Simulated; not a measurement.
# Rh3LaB2, PBE: a self-consistent calculation at fixed positions

Program: an electronic-structure code (development build), plane waves with its own PAW datasets. The cell matches entry 1510739 of the Crystallography Open Database, at 0.983 times its volume per atom.

## Input

Lengths are in Å, energies in eV and positions fractional. Keys for the starting density, mixing and convergence are left out.

```yaml
crystal:
  lattice:
    - [5.451301, 0.0, 0.0]
    - [-2.725651, 4.720968, 0.0]
    - [0.0, 0.0, 3.122841]
  atoms:
    - { symbol: Rh, position: [0.5, 0.0, 0.5] }
    - { symbol: Rh, position: [0.5, 0.5, 0.5] }
    - { symbol: Rh, position: [0.0, 0.5, 0.5] }
    - { symbol: La, position: [0.0, 0.0, 0.0] }
    - { symbol: B, position: [0.3333, 0.6667, 0.0] }
    - { symbol: B, position: [0.6666, 0.3333, 0.0] }
kpoints:
  mp_grid: { grid: [4, 4, 6], shift: [0.0, 0.0, 0.5] }
magnetization:
  spin_polarized: false
scf:
  occupations: { method: fermi_dirac }
  lower_state_search: "off"
hamiltonian:
  pseudopotentials: { kind: paw }
  xc: pbe
basis:
  ecutwfc: 420
```

## Result

- Free energy: -25774.5582 eV per cell, -4295.7597 eV per atom (its zero depends on the PAW datasets)
- Energy extrapolated to zero smearing: -25774.5105 eV per cell
- Valence electrons: 68
- k-points at the start of the run: 21
- Spin: not polarised

Electrons near each atom are the smooth valence density's integral over a sphere (radii in Å: Rh 1.40, La 1.40, B 1.15). The spheres may overlap, only waves up to 11 Å⁻¹ are summed, and the values aren't ionic charges.

| Atom | Electrons |
|---|---|
| Rh 1 | 16.65 |
| Rh 2 | 16.65 |
| Rh 3 | 16.65 |
| La 4 | 8.39 |
| B 5 | 3.00 |
| B 6 | 3.00 |

Long-wave Fourier components of the smooth valence density, as its integral over the cell times exp(-iG·r), in electrons:

| h k l | d, Å | Re | Im |
|---|---|---|---|
| 0 1 0 | 4.721 | -9.07 | 0.00 |
| 1 -1 0 | 4.721 | -9.07 | 0.00 |
| 1 0 0 | 4.721 | -9.07 | 0.00 |
| 0 0 1 | 3.123 | -25.9 | 0.00 |
| 1 1 0 | 2.726 | -4.37 | 0.00 |
| 1 -2 0 | 2.726 | -4.37 | 0.00 |
| 2 -1 0 | 2.726 | -4.37 | 0.00 |
| 0 1 1 | 2.605 | 11.4 | 0.00 |
| 0 1 -1 | 2.605 | 11.4 | 0.00 |
| 1 0 1 | 2.605 | 11.4 | 0.00 |
| 1 0 -1 | 2.605 | 11.4 | 0.00 |
| 1 -1 1 | 2.605 | 11.4 | 0.00 |
| 1 -1 -1 | 2.605 | 11.4 | 0.00 |
| 0 2 0 | 2.361 | 26.6 | 0.00 |

This state isn't known to be the ground state.
